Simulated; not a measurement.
# Ge8O15, PBE: a self-consistent calculation at fixed positions

Program: an electronic-structure code (development build), plane waves with its own PAW datasets. The cell is a crystal's, with a point defect. It was generated, and needn't be a real material.

## Input

Lengths are in Å, energies in eV and positions fractional. Keys for the starting density, mixing and convergence are left out.

```yaml
crystal:
  lattice:
    - [4.37875582, 4.37875582, 0.0]
    - [-4.37875582, 4.37875582, 0.0]
    - [0.0, 0.0, 5.77995768]
  atoms:
    - { symbol: Ge, position: [0.0, 0.006955418, 0.008871707] }
    - { symbol: Ge, position: [0.0, 0.006955418, 0.491128293] }
    - { symbol: Ge, position: [0.5, 0.5, 0.0] }
    - { symbol: Ge, position: [0.5, 0.5, 0.5] }
    - { symbol: Ge, position: [0.5, 0.0, 0.25] }
    - { symbol: Ge, position: [0.5, 0.0, 0.75] }
    - { symbol: Ge, position: [0.0, 0.5, 0.25] }
    - { symbol: Ge, position: [0.0, 0.489185771, 0.75] }
    - { symbol: O, position: [0.304, 0.0, 0.0] }
    - { symbol: O, position: [0.304, 0.0, 0.5] }
    - { symbol: O, position: [0.804, 0.5, 0.0] }
    - { symbol: O, position: [0.804, 0.5, 0.5] }
    - { symbol: O, position: [0.696, 0.0, 0.0] }
    - { symbol: O, position: [0.696, 0.0, 0.5] }
    - { symbol: O, position: [0.196, 0.5, 0.0] }
    - { symbol: O, position: [0.196, 0.5, 0.5] }
    - { symbol: O, position: [0.5, 0.696, 0.25] }
    - { symbol: O, position: [0.5, 0.696, 0.75] }
    - { symbol: O, position: [0.0, 0.196, 0.25] }
    - { symbol: O, position: [0.0, 0.196, 0.75] }
    - { symbol: O, position: [0.5, 0.304, 0.25] }
    - { symbol: O, position: [0.5, 0.304, 0.75] }
    - { symbol: O, position: [0.0, 0.804, 0.25] }
kpoints:
  mp_grid: { grid: [3, 3, 3], shift: [0.5, 0.5, 0.5] }
magnetization:
  spin_polarized: true
  initial_magnetization: 1.0
scf:
  occupations: { method: fermi_dirac, width: 0.021 }
hamiltonian:
  pseudopotentials: { kind: paw }
  xc: pbe
basis:
  ecutwfc: 420
total_charge: 1
```

## Result

- Free energy: -42878.8739 eV per cell, -1864.2989 eV per atom (its zero depends on the PAW datasets)
- Energy extrapolated to zero smearing: -42878.8722 eV per cell
- Valence electrons: 201
- k-points at the start of the run: 8
- Spin: collinear, with every site's spin moment under 0.01 μB

Electrons near each atom are the smooth valence density's integral over a sphere (radii in Å: Ge 1.40, O 0.95). The spheres may overlap, only waves up to 11 Å⁻¹ are summed, and the values aren't ionic charges.

| Atom | Electrons |
|---|---|
| Ge 1 | 14.24 |
| Ge 2 | 14.24 |
| Ge 3 | 14.47 |
| Ge 4 | 14.47 |
| Ge 5 | 14.47 |
| Ge 6 | 14.45 |
| Ge 7 | 14.47 |
| Ge 8 | 14.21 |
| O 9 | 5.81 |
| O 10 | 5.81 |
| O 11 | 5.80 |
| O 12 | 5.80 |
| O 13 | 5.81 |
| O 14 | 5.81 |
| O 15 | 5.80 |
| O 16 | 5.80 |
| O 17 | 5.82 |
| O 18 | 5.82 |
| O 19 | 5.88 |
| O 20 | 5.82 |
| O 21 | 5.82 |
| O 22 | 5.82 |
| O 23 | 5.81 |

Long-wave Fourier components of the smooth valence density, as its integral over the cell times exp(-iG·r), in electrons:

| h k l | d, Å | Re | Im |
|---|---|---|---|
| 0 1 0 | 6.192 | -1.88 | -7.22 |
| 1 0 0 | 6.192 | -5.74 | 0.00 |
| 0 0 1 | 5.780 | 0.00 | -6.96 |
| 1 1 0 | 4.379 | -1.72 | -6.71 |
| 1 -1 0 | 4.379 | -1.72 | 6.71 |
| 0 1 1 | 4.225 | 5.68 | -2.95 |
| 0 1 -1 | 4.225 | -5.68 | 2.95 |
| 1 0 1 | 4.225 | 0.00 | -6.48 |
| 1 0 -1 | 4.225 | 0.00 | 6.48 |
| 1 1 1 | 3.490 | 5.24 | -2.73 |
| 1 1 -1 | 3.490 | -5.24 | 2.73 |
| 1 -1 1 | 3.490 | -5.24 | -2.73 |
| 1 -1 -1 | 3.490 | 5.24 | 2.73 |
| 0 2 0 | 3.096 | 88.1 | -3.27 |

This state isn't known to be the ground state.
